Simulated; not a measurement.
# P11Ag3, a composed functional: a self-consistent calculation at fixed positions

Program: an electronic-structure code (development build), plane waves with its own PAW datasets. The cell matches entry 4331410 of the Crystallography Open Database, at 1.026 times its volume per atom.

## Input

Lengths are in Å, energies in eV and positions fractional. Keys for the starting density, mixing and convergence are left out.

```yaml
crystal:
  lattice:
    - [6.555886, 3.810271, 0.0]
    - [6.555886, -3.810271, 0.0]
    - [3.217069, 0.0, -5.842157]
  atoms:
    - { symbol: P, position: [0.7336, 0.2278, 0.5304] }
    - { symbol: P, position: [0.2278, 0.7336, 0.5304] }
    - { symbol: P, position: [0.3906, 0.9446, 0.2718] }
    - { symbol: P, position: [0.9446, 0.3906, 0.2718] }
    - { symbol: Ag, position: [0.7096, 0.7096, 0.0227] }
    - { symbol: P, position: [0.1888, 0.1888, 0.0452] }
    - { symbol: P, position: [0.646, 0.1926, 0.2673] }
    - { symbol: P, position: [0.1926, 0.646, 0.2673] }
    - { symbol: Ag, position: [0.4108, 0.4108, 0.8044] }
    - { symbol: Ag, position: [0.0, 0.0, 0.0] }
    - { symbol: P, position: [0.3867, 0.0859, 0.5074] }
    - { symbol: P, position: [0.0859, 0.3867, 0.5074] }
    - { symbol: P, position: [0.5085, 0.5085, 0.051] }
    - { symbol: P, position: [0.9185, 0.9185, 0.7233] }
kpoints:
  mp_grid: { grid: [3, 3, 3], shift: [0.0, 0.0, 0.5] }
magnetization:
  spin_polarized: false
scf:
  occupations: { method: fermi_dirac }
  lower_state_search: "off"
hamiltonian:
  pseudopotentials: { kind: paw }
  xc:
    exchange: { pbe: { weight: 1.0, kappa: 0.798, mu: 0.151 } }
    correlation: pbe
basis:
  ecutwfc: 420
```

## Result

- Free energy: -30781.2011 eV per cell, -2198.6572 eV per atom (its zero depends on the PAW datasets)
- Energy extrapolated to zero smearing: -30781.2004 eV per cell
- Valence electrons: 112
- k-points at the start of the run: 10
- Spin: not polarised

Electrons near each atom are the smooth valence density's integral over a sphere (radii in Å: P 1.39, Ag 1.40). The spheres may overlap, only waves up to 11 Å⁻¹ are summed, and the values aren't ionic charges.

| Atom | Electrons |
|---|---|
| P 1 | 4.81 |
| P 2 | 4.81 |
| P 3 | 4.83 |
| P 4 | 4.83 |
| Ag 5 | 18.11 |
| P 6 | 4.68 |
| P 7 | 4.79 |
| P 8 | 4.79 |
| Ag 9 | 18.15 |
| Ag 10 | 18.06 |
| P 11 | 4.64 |
| P 12 | 4.64 |
| P 13 | 4.73 |
| P 14 | 4.73 |

Long-wave Fourier components of the smooth valence density, as its integral over the cell times exp(-iG·r), in electrons:

| h k l | d, Å | Re | Im |
|---|---|---|---|
| 0 1 0 | 6.350 | -0.52 | -0.28 |
| 1 0 0 | 6.350 | -0.52 | -0.28 |
| 0 0 1 | 5.842 | 29.1 | 1.87 |
| 1 1 0 | 5.743 | 12.4 | 7.59 |
| 1 1 1 | 5.692 | -14.0 | 4.63 |
| 0 1 1 | 5.018 | 11.2 | 5.25 |
| 1 0 1 | 5.018 | 11.2 | 5.25 |
| 0 1 -1 | 3.821 | -1.82 | 20.2 |
| 1 0 -1 | 3.821 | -1.82 | 20.2 |
| 1 -1 0 | 3.810 | 35.1 | 0.00 |
| 1 2 1 | 3.737 | 30.1 | -14.5 |
| 2 1 1 | 3.737 | 30.1 | -14.5 |
| 1 2 0 | 3.421 | 19.2 | -18.3 |
| 2 1 0 | 3.421 | 19.2 | -18.3 |

This state isn't known to be the ground state.
